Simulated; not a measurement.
# Ca2Mo2O8, LDA with spin-orbit coupling: a self-consistent calculation at fixed positions

Program: an electronic-structure code (development build), plane waves with its own PAW datasets. The cell is strained, with displaced atoms. It was generated, and needn't be a real material.

## Input

Lengths are in Å, energies in eV and positions fractional. Keys for the starting density, mixing and convergence are left out.

```yaml
crystal:
  lattice:
    - [-2.61223552, 5.41601823, 2.54105366]
    - [2.52432752, -5.44005719, 2.5908931]
    - [2.56615672, 5.41851527, -2.59250368]
  atoms:
    - { symbol: Ca, position: [0.6107482, 0.2575097, 0.87041147] }
    - { symbol: Ca, position: [0.3840086, 0.75450727, 0.14173562] }
    - { symbol: Mo, position: [0.13275535, 0.25774192, 0.36593875] }
    - { symbol: Mo, position: [0.88554152, 0.75096234, 0.62484451] }
    - { symbol: O, position: [0.18167525, 0.13824073, 0.87475812] }
    - { symbol: O, position: [0.74969141, 0.38636305, 0.56510334] }
    - { symbol: O, position: [0.82236162, 0.87353134, 0.12508651] }
    - { symbol: O, position: [0.24597918, 0.60241395, 0.4343388] }
    - { symbol: O, position: [0.0440481, 0.32362553, 0.71229286] }
    - { symbol: O, position: [0.40805122, 0.19186796, 0.22470343] }
    - { symbol: O, position: [0.95194173, 0.69439953, 0.29421747] }
    - { symbol: O, position: [0.62175959, 0.83815285, 0.78890519] }
kpoints:
  mp_grid: { grid: [4, 5, 4], shift: [0.5, 0.5, 0.0] }
magnetization:
  noncollinear: true
  spin_orbit: true
scf:
  occupations: { method: gaussian, width: 0.1237 }
hamiltonian:
  pseudopotentials: { kind: paw_fr }
  xc: lda
basis:
  ecutwfc: 420
```

## Result

- Free energy: -17682.3294 eV per cell, -1473.5274 eV per atom (its zero depends on the PAW datasets)
- Energy extrapolated to zero smearing: -17682.3294 eV per cell
- Valence electrons: 96
- k-points at the start of the run: 40
- Spin: spinor wavefunctions, with every site's spin moment under 0.01 μB

Electrons near each atom are the smooth valence density's integral over a sphere (radii in Å: Ca 1.40, Mo 1.40, O 0.95). The spheres may overlap, only waves up to 11 Å⁻¹ are summed, and the values aren't ionic charges.

| Atom | Electrons |
|---|---|
| Ca 1 | 8.64 |
| Ca 2 | 8.61 |
| Mo 3 | 15.22 |
| Mo 4 | 14.99 |
| O 5 | 5.96 |
| O 6 | 5.95 |
| O 7 | 5.91 |
| O 8 | 6.13 |
| O 9 | 5.64 |
| O 10 | 5.68 |
| O 11 | 5.69 |
| O 12 | 5.65 |

Long-wave Fourier components of the smooth valence density, as its integral over the cell times exp(-iG·r), in electrons:

| h k l | d, Å | Re | Im |
|---|---|---|---|
| 1 -1 1 | 5.417 | 2.52 | 0.00 |
| 0 1 -1 | 4.655 | 10.4 | -0.83 |
| 1 -1 0 | 4.622 | 8.97 | -0.63 |
| 1 0 0 | 4.621 | 10.1 | -0.11 |
| 0 0 1 | 4.591 | -7.09 | -0.80 |
| 1 0 -1 | 3.646 | 0.07 | -0.38 |
| 0 1 0 | 3.583 | -1.04 | -0.74 |
| 0 1 -2 | 3.025 | -26.8 | 0.97 |
| 2 -1 0 | 3.024 | 29.0 | 0.22 |
| 1 -2 1 | 3.006 | 25.5 | 2.27 |
| 1 0 1 | 2.971 | -27.7 | 1.42 |
| 1 -2 2 | 2.967 | -4.99 | -0.82 |
| 2 -2 1 | 2.957 | 7.64 | 0.19 |
| 2 -1 1 | 2.940 | -5.29 | -0.20 |

This state isn't known to be the ground state.
